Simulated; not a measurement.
# Tm2K2Se2, r2SCAN0: a self-consistent calculation at fixed positions

Program: an electronic-structure code (development build), plane waves with its own PAW datasets. The cell is a known structure type with other elements put in, at an estimated volume. It was generated, and needn't be a real material.

## Input

Lengths are in Å, energies in eV and positions fractional. Keys for the starting density, mixing and convergence are left out.

```yaml
crystal:
  lattice:
    - [4.717913, 0.0, 0.0]
    - [0.0, 4.717913, 0.0]
    - [0.0, 0.0, 7.563075]
  atoms:
    - { symbol: Tm, position: [0.75, 0.25, 0.0] }
    - { symbol: Tm, position: [0.25, 0.75, 0.0] }
    - { symbol: K, position: [0.25, 0.25, 0.6453] }
    - { symbol: K, position: [0.75, 0.75, 0.3547] }
    - { symbol: Se, position: [0.25, 0.25, 0.1996] }
    - { symbol: Se, position: [0.75, 0.75, 0.8004] }
kpoints:
  mp_grid: { grid: [2, 2, 2], shift: [0, 0, 0] }
magnetization:
  spin_polarized: false
scf:
  occupations: { method: fermi_dirac }
hamiltonian:
  pseudopotentials: { kind: paw }
  xc: r2scan0
basis:
  ecutwfc: 500
```

## Result

The hybrid ran on the mesh above. Its free energy and density were then corrected to a 4×4×3 mesh, by adding the change that an r2SCAN run showed between the two meshes.

- Free energy: -39876.0352 eV per cell, -6646.0059 eV per atom (its zero depends on the PAW datasets)
- Valence electrons: 96
- k-points at the start of the run: 6
- Spin: not polarised

Electrons near each atom are the smooth valence density's integral over a sphere (radii in Å: Tm 1.40, K 1.40, Se 1.40). The spheres may overlap, only waves up to 11 Å⁻¹ are summed, and the values aren't ionic charges.

| Atom | Electrons |
|---|---|
| Tm 1 | 21.00 |
| Tm 2 | 21.00 |
| K 3 | 7.89 |
| K 4 | 7.89 |
| Se 5 | 15.22 |
| Se 6 | 15.22 |

Long-wave Fourier components of the smooth valence density, as its integral over the cell times exp(-iG·r), in electrons:

| h k l | d, Å | Re | Im |
|---|---|---|---|
| 0 0 1 | 7.563 | 42.4 | 0.00 |
| 0 1 1 | 4.003 | -14.4 | 0.00 |
| 0 1 -1 | 4.003 | 14.4 | 0.00 |
| 1 0 1 | 4.003 | -14.4 | 0.00 |
| 1 0 -1 | 4.003 | 14.4 | 0.00 |
| 0 0 2 | 3.781 | 12.3 | 0.00 |
| 1 1 0 | 3.336 | -1.31 | 0.00 |
| 1 -1 0 | 3.336 | 1.31 | 0.00 |
| 1 1 1 | 3.052 | 31.2 | 0.00 |
| 1 1 -1 | 3.052 | 31.2 | 0.00 |
| 1 -1 1 | 3.052 | -31.2 | 0.00 |
| 1 -1 -1 | 3.052 | -31.2 | 0.00 |
| 0 1 2 | 2.951 | -22.2 | 0.00 |
| 0 1 -2 | 2.951 | 22.2 | 0.00 |

This state isn't known to be the ground state.
